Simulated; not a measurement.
# Ba2Au4Se4, r2SCAN: a self-consistent calculation at fixed positions

Program: an electronic-structure code (development build), plane waves with its own PAW datasets. The cell is a known structure type with other elements put in, then strained and with its atoms displaced. It was generated, and needn't be a real material.

## Input

Lengths are in Å, energies in eV and positions fractional. Keys for the starting density, mixing and convergence are left out.

```yaml
crystal:
  lattice:
    - [-0.001105, 6.538007, -0.004179]
    - [6.607751, -0.001105, 0.068797]
    - [3.234484, 3.272632, -6.476399]
  atoms:
    - { symbol: Ba, position: [0.366418, 0.614187, 0.759687] }
    - { symbol: Ba, position: [0.617407, 0.387556, 0.244306] }
    - { symbol: Au, position: [0.022225, 0.485799, 0.497088] }
    - { symbol: Au, position: [0.490818, 0.988646, 0.995981] }
    - { symbol: Au, position: [0.006295, 0.005626, 0.49658] }
    - { symbol: Au, position: [0.996019, 0.999679, 0.994044] }
    - { symbol: Se, position: [0.122987, 0.357513, 0.248581] }
    - { symbol: Se, position: [0.371536, 0.105555, 0.75968] }
    - { symbol: Se, position: [0.895837, 0.634791, 0.736134] }
    - { symbol: Se, position: [0.614055, 0.867521, 0.272728] }
kpoints:
  mp_grid: { grid: [3, 3, 3], shift: [0.5, 0.5, 0.0] }
magnetization:
  spin_polarized: false
scf:
  occupations: { method: fermi_dirac }
  lower_state_search: "off"
hamiltonian:
  pseudopotentials: { kind: paw }
  xc: r2scan
basis:
  ecutwfc: 500
```

## Result

- Free energy: -86504.3776 eV per cell, -8650.4378 eV per atom (its zero depends on the PAW datasets)
- Energy extrapolated to zero smearing: -86504.3776 eV per cell
- Valence electrons: 160
- k-points at the start of the run: 14
- Spin: not polarised

Electrons near each atom are the smooth valence density's integral over a sphere (radii in Å: Ba 1.40, Au 1.40, Se 1.40). The spheres may overlap, only waves up to 11 Å⁻¹ are summed, and the values aren't ionic charges.

| Atom | Electrons |
|---|---|
| Ba 1 | 7.34 |
| Ba 2 | 7.33 |
| Au 3 | 18.04 |
| Au 4 | 18.06 |
| Au 5 | 18.12 |
| Au 6 | 18.01 |
| Se 7 | 15.56 |
| Se 8 | 15.62 |
| Se 9 | 15.44 |
| Se 10 | 15.25 |

Long-wave Fourier components of the smooth valence density, as its integral over the cell times exp(-iG·r), in electrons:

| h k l | d, Å | Re | Im |
|---|---|---|---|
| 0 0 1 | 6.508 | -1.63 | 0.44 |
| 0 1 0 | 5.942 | 25.0 | 0.58 |
| 1 0 1 | 5.845 | -22.5 | 1.40 |
| 0 1 1 | 5.842 | 20.7 | 2.56 |
| 1 0 0 | 5.839 | 24.0 | -6.24 |
| 1 -1 0 | 4.648 | -0.05 | 4.09 |
| 1 1 1 | 4.646 | -1.85 | -1.03 |
| 1 -1 1 | 3.811 | 39.5 | -7.31 |
| 1 1 0 | 3.807 | -39.4 | -3.67 |
| 1 1 2 | 3.757 | 39.7 | -1.84 |
| 1 -1 -1 | 3.755 | -39.9 | -0.33 |
| 0 1 -1 | 3.662 | 35.0 | -1.76 |
| 1 0 2 | 3.617 | 32.7 | -4.48 |
| 1 0 -1 | 3.613 | -34.1 | -2.07 |

This state isn't known to be the ground state.
